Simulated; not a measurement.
# Te4In4Bi4, r2SCAN: a self-consistent calculation at fixed positions

Program: an electronic-structure code (development build), plane waves with its own PAW datasets. The cell is a known structure type with other elements put in, then strained and with its atoms displaced. It was generated, and needn't be a real material.

## Input

Lengths are in Å, energies in eV and positions fractional. Keys for the starting density, mixing and convergence are left out.

```yaml
crystal:
  lattice:
    - [7.321316, 0.003121, -0.004976]
    - [0.003218, 7.579881, -0.002822]
    - [3.464831, -0.001274, 7.402358]
  atoms:
    - { symbol: Te, position: [0.739532, 0.116209, 0.472567] }
    - { symbol: Te, position: [0.721233, 0.6419, 0.031323] }
    - { symbol: Te, position: [0.225454, 0.859403, 0.555698] }
    - { symbol: Te, position: [0.279775, 0.381342, 0.941842] }
    - { symbol: In, position: [0.867422, 0.287623, 0.118937] }
    - { symbol: In, position: [0.62574, 0.796143, 0.396222] }
    - { symbol: In, position: [0.108364, 0.680401, 0.881036] }
    - { symbol: In, position: [0.385452, 0.207033, 0.616849] }
    - { symbol: Bi, position: [0.722286, 0.092428, 0.936955] }
    - { symbol: Bi, position: [0.747706, 0.621084, 0.594621] }
    - { symbol: Bi, position: [0.246842, 0.927174, 0.079143] }
    - { symbol: Bi, position: [0.251038, 0.406139, 0.44249] }
kpoints:
  mp_grid: { grid: [3, 3, 3], shift: [0.0, 0.0, 0.0] }
magnetization:
  spin_polarized: false
scf:
  occupations: { method: fermi_dirac }
  lower_state_search: "off"
hamiltonian:
  pseudopotentials: { kind: paw }
  xc: r2scan
basis:
  ecutwfc: 500
```

## Result

- Free energy: -100066.4620 eV per cell, -8338.8718 eV per atom (its zero depends on the PAW datasets)
- Energy extrapolated to zero smearing: -100066.3252 eV per cell
- Valence electrons: 176
- k-points at the start of the run: 14
- Spin: not polarised

Electrons near each atom are the smooth valence density's integral over a sphere (radii in Å: Te 1.40, In 1.40, Bi 1.40). The spheres may overlap, only waves up to 11 Å⁻¹ are summed, and the values aren't ionic charges.

| Atom | Electrons |
|---|---|
| Te 1 | 14.27 |
| Te 2 | 14.12 |
| Te 3 | 14.13 |
| Te 4 | 14.14 |
| In 5 | 11.50 |
| In 6 | 11.65 |
| In 7 | 11.59 |
| In 8 | 11.77 |
| Bi 9 | 12.81 |
| Bi 10 | 12.85 |
| Bi 11 | 12.73 |
| Bi 12 | 12.84 |

Long-wave Fourier components of the smooth valence density, as its integral over the cell times exp(-iG·r), in electrons:

| h k l | d, Å | Re | Im |
|---|---|---|---|
| 0 1 0 | 7.580 | 1.37 | 2.49 |
| 0 0 1 | 7.405 | -0.52 | 7.07 |
| 1 0 0 | 6.633 | -6.22 | 1.77 |
| 1 0 1 | 6.492 | 29.3 | 1.06 |
| 0 1 -1 | 5.299 | -7.06 | 2.33 |
| 0 1 1 | 5.295 | -11.6 | -6.71 |
| 1 1 0 | 4.994 | -9.92 | 8.55 |
| 1 -1 0 | 4.989 | -3.21 | 0.40 |
| 1 1 1 | 4.931 | -13.6 | -7.39 |
| 1 -1 1 | 4.929 | 11.5 | -0.77 |
| 1 0 -1 | 4.145 | 3.21 | 1.90 |
| 1 0 2 | 4.042 | -4.07 | 1.31 |
| 0 2 0 | 3.790 | -17.3 | -4.39 |
| 0 0 2 | 3.702 | 64.6 | -4.30 |

This state isn't known to be the ground state.
